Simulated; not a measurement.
# Ni2, a composed functional: a self-consistent calculation at fixed positions

Program: an electronic-structure code (development build), plane waves with its own PAW datasets. The system is an isolated atom, molecule or cluster in a periodic box.

## Input

Lengths are in Å, energies in eV and positions fractional. Keys for the starting density, mixing and convergence are left out.

```yaml
crystal:
  lattice:
    - [12.636039, 0.0, 0.0]
    - [0.0, 9.430529, 0.0]
    - [0.0, 0.0, 9.771415]
  atoms:
    - { symbol: Ni, position: [0.174255, 0.451647, 0.115449] }
    - { symbol: Ni, position: [0.932241, 0.368416, 0.251654] }
kpoints:
  mp_grid: { grid: [1, 1, 1], shift: [0.0, 0.0, 0.0] }
magnetization:
  spin_polarized: false
scf:
  occupations: { method: fermi_dirac }
  lower_state_search: "off"
hamiltonian:
  pseudopotentials: { kind: paw }
  xc: { exchange: { slater: 0.66, rpw86: 0.34 }, correlation: pbesol }
basis:
  ecutwfc: 420
```

## Result

- Free energy: -11568.8539 eV per cell, -5784.4269 eV per atom (its zero depends on the PAW datasets)
- Energy extrapolated to zero smearing: -11568.5313 eV per cell
- Valence electrons: 36
- k-points at the start of the run: 1
- Spin: not polarised

Electrons near each atom are the smooth valence density's integral over a sphere (radii in Å: Ni 1.38). The spheres may overlap, only waves up to 11 Å⁻¹ are summed, and the values aren't ionic charges.

| Atom | Electrons |
|---|---|
| Ni 1 | 16.81 |
| Ni 2 | 16.81 |

Long-wave Fourier components of the smooth valence density, as its integral over the cell times exp(-iG·r), in electrons:

| h k l | d, Å | Re | Im |
|---|---|---|---|
| 1 0 0 | 12.636 | 24.3 | -8.43 |
| 0 0 1 | 9.771 | 12.9 | -29.0 |
| 0 1 0 | 9.431 | -28.3 | -18.0 |
| 1 0 1 | 7.730 | 2.68 | -32.2 |
| 1 0 -1 | 7.730 | 8.86 | 9.47 |
| 1 1 0 | 7.558 | -17.5 | -4.10 |
| 1 -1 0 | 7.558 | -18.6 | 23.5 |
| 0 1 1 | 6.786 | -27.6 | 18.4 |
| 0 1 -1 | 6.786 | 3.83 | -25.8 |
| 2 0 0 | 6.318 | 1.52 | -1.20 |
| 1 1 1 | 5.978 | -16.6 | 21.9 |
| 1 1 -1 | 5.978 | -0.79 | -4.16 |
| 1 -1 1 | 5.978 | 15.3 | 29.2 |
| 1 -1 -1 | 5.978 | -19.3 | -5.01 |

This state isn't known to be the ground state.
